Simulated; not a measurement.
# CrRb2F6, PBEsol: a self-consistent calculation at fixed positions

Program: an electronic-structure code (development build), plane waves with its own PAW datasets. The cell is strained, with displaced atoms. It was generated, and needn't be a real material.

## Input

Lengths are in Å, energies in eV and positions fractional. Keys for the starting density, mixing and convergence are left out.

```yaml
crystal:
  lattice:
    - [-0.166903, 4.342281, 4.128305]
    - [4.168782, -0.089346, 4.050747]
    - [4.18343, 4.279372, -0.103994]
  atoms:
    - { symbol: Cr, position: [0.995719, 0.976212, 0.023239] }
    - { symbol: Rb, position: [0.229228, 0.245162, 0.242202] }
    - { symbol: Rb, position: [0.745378, 0.726861, 0.763052] }
    - { symbol: F, position: [0.836205, 0.20458, 0.178735] }
    - { symbol: F, position: [0.253718, 0.779737, 0.200028] }
    - { symbol: F, position: [0.188693, 0.81942, 0.802037] }
    - { symbol: F, position: [0.777561, 0.138899, 0.831479] }
    - { symbol: F, position: [0.204639, 0.178514, 0.809936] }
    - { symbol: F, position: [0.827063, 0.770721, 0.231812] }
kpoints:
  mp_grid: { grid: [4, 4, 4], shift: [0.5, 0.5, 0.0] }
magnetization:
  spin_polarized: false
scf:
  occupations: { method: fermi_dirac, width: 0.0272 }
  lower_state_search: "off"
hamiltonian:
  pseudopotentials: { kind: paw }
  xc: pbesol
basis:
  ecutwfc: 420
```

## Result

- Free energy: -14590.1470 eV per cell, -1621.1274 eV per atom (its zero depends on the PAW datasets)
- Energy extrapolated to zero smearing: -14590.1093 eV per cell
- Valence electrons: 74
- k-points at the start of the run: 32
- Spin: not polarised

Electrons near each atom are the smooth valence density's integral over a sphere (radii in Å: Cr 1.40, Rb 1.40, F 0.96). The spheres may overlap, only waves up to 11 Å⁻¹ are summed, and the values aren't ionic charges.

| Atom | Electrons |
|---|---|
| Cr 1 | 18.30 |
| Rb 2 | 7.46 |
| Rb 3 | 7.46 |
| F 4 | 6.83 |
| F 5 | 6.70 |
| F 6 | 6.85 |
| F 7 | 6.74 |
| F 8 | 6.80 |
| F 9 | 6.91 |

Long-wave Fourier components of the smooth valence density, as the integral over the cell of the density times exp(-iG·r), in electrons:

| h k l | d, Å | Re | Im |
|---|---|---|---|
| 1 0 0 | 5.024 | 23.8 | -0.80 |
| 0 0 1 | 4.931 | 25.4 | -2.27 |
| 0 1 0 | 4.899 | 24.2 | 3.23 |
| 1 1 1 | 4.768 | 20.1 | -0.57 |
| 1 0 1 | 4.353 | 12.8 | -2.92 |
| 0 1 1 | 4.255 | 15.1 | 1.66 |
| 1 1 0 | 4.139 | 13.4 | -0.69 |
| 1 -1 0 | 3.098 | 12.0 | -0.65 |
| 1 0 -1 | 3.033 | 11.9 | 3.13 |
| 0 1 -1 | 3.011 | 12.2 | -3.18 |
| 1 1 2 | 2.990 | 9.42 | -1.42 |
| 2 1 1 | 2.989 | 9.49 | 2.28 |
| 1 2 1 | 2.904 | 9.56 | 7.31 |
| 2 0 1 | 2.639 | 12.0 | -1.52 |

This state isn't known to be the ground state. Spin polarisation was switched off, and a magnetic state may lie much lower.
